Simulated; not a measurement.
# Mn2Al2F10, LDA +U: a self-consistent calculation at fixed positions

Program: an electronic-structure code (development build), plane waves with its own PAW datasets. The cell is a slab in vacuum. It was generated, and needn't be a real material.

## Input

Lengths are in Å, energies in eV and positions fractional. Keys for the starting density, mixing and convergence are left out.

```yaml
crystal:
  lattice:
    - [5.214083, 0.0, 0.0]
    - [0.030535, 9.455871, 0.0]
    - [0.0, 0.0, 20.02770468]
  atoms:
    - { symbol: Mn, position: [0.142433, 0.003327, 0.51942463], spin: 4.5 }
    - { symbol: Mn, position: [0.173144, 0.492906, 0.52364375], spin: 4.5 }
    - { symbol: Al, position: [0.664975, 0.755404, 0.4740448], spin: 0.0 }
    - { symbol: Al, position: [0.62661, 0.252101, 0.57558791], spin: 0.0 }
    - { symbol: F, position: [0.448719, 0.879887, 0.49901205], spin: 0.0 }
    - { symbol: F, position: [0.888672, 0.37809, 0.55022535], spin: 0.0 }
    - { symbol: F, position: [0.864441, 0.107394, 0.54538088], spin: 0.0 }
    - { symbol: F, position: [0.44517, 0.626679, 0.48620555], spin: 0.0 }
    - { symbol: F, position: [0.896312, 0.876813, 0.45968586], spin: 0.0 }
    - { symbol: F, position: [0.152684, 0.372392, 0.42441209], spin: 0.0 }
    - { symbol: F, position: [0.162928, 0.117957, 0.42746916], spin: 0.0 }
    - { symbol: F, position: [0.885326, 0.605145, 0.4433686], spin: 0.0 }
    - { symbol: F, position: [0.790949, 0.73035, 0.55223291], spin: 0.0 }
    - { symbol: F, position: [0.475415, 0.248988, 0.48943074], spin: 0.0 }
kpoints:
  mp_grid: { grid: [4, 2, 1], shift: [0.0, 0.0, 0.0] }
magnetization:
  spin_polarized: true
scf:
  occupations: { method: fermi_dirac }
  lower_state_search: "off"
hamiltonian:
  pseudopotentials: { kind: paw }
  xc: lda
  hubbard:
    projectors: all-electron-ortho-atomic
    sites: [{ species: Mn, l: d, u_eff: 2.9 }]
efield:
  axis: 3
  dipole_correction: true
  amplitude: -0.213
basis:
  ecutwfc: 420
```

## Result

- Free energy: -16642.3863 eV per cell, -1188.7419 eV per atom (its zero depends on the PAW datasets)
- Energy extrapolated to zero smearing: -16642.3271 eV per cell
- Valence electrons: 106
- k-points at the start of the run: 6
- Spin: collinear
- Total spin moment of the cell: about 8.0 μB

Electrons near each atom are the smooth valence density's integral over a sphere (radii in Å: Mn 1.40, Al 1.40, F 0.96). The spheres may overlap, only waves up to 11 Å⁻¹ are summed, and the values aren't ionic charges. The spin moments are the program's own, from other spheres that don't overlap.

| Atom | Electrons | Spin moment, μB |
|---|---|---|
| Mn 1 | 14.25 | 3.72 |
| Mn 2 | 13.85 | 3.91 |
| Al 3 | 5.34 | 0.00 |
| Al 4 | 2.42 | -0.08 |
| F 5 | 6.77 | 0.01 |
| F 6 | 6.72 | 0.00 |
| F 7 | 6.74 | 0.01 |
| F 8 | 6.77 | 0.01 |
| F 9 | 6.77 | 0.03 |
| F 10 | 6.40 | -0.52 |
| F 11 | 6.46 | -0.37 |
| F 12 | 6.65 | -0.01 |
| F 13 | 6.74 | 0.00 |
| F 14 | 6.59 | -0.08 |

Long-wave Fourier components of the smooth valence density, as its integral over the cell times exp(-iG·r), in electrons:

| h k l | d, Å | Re | Im |
|---|---|---|---|
| 0 0 1 | 20.028 | -101 | -0.56 |
| 0 0 2 | 10.014 | 87.9 | 0.49 |
| 0 1 0 | 9.456 | -0.41 | -0.98 |
| 0 1 1 | 8.551 | 0.24 | 0.41 |
| 0 1 -1 | 8.551 | -0.12 | -0.26 |
| 0 1 2 | 6.875 | 0.33 | 1.71 |
| 0 1 -2 | 6.875 | 1.47 | 2.82 |
| 0 0 3 | 6.676 | -69.0 | 0.76 |
| 0 1 3 | 5.454 | -0.81 | -4.48 |
| 0 1 -3 | 5.454 | -3.65 | -5.66 |
| 1 0 0 | 5.214 | 21.6 | -11.0 |
| 1 0 1 | 5.046 | -24.6 | 10.3 |
| 1 0 -1 | 5.046 | -14.9 | 11.4 |
| 0 0 4 | 5.007 | 48.1 | -3.48 |

This state isn't known to be the ground state.
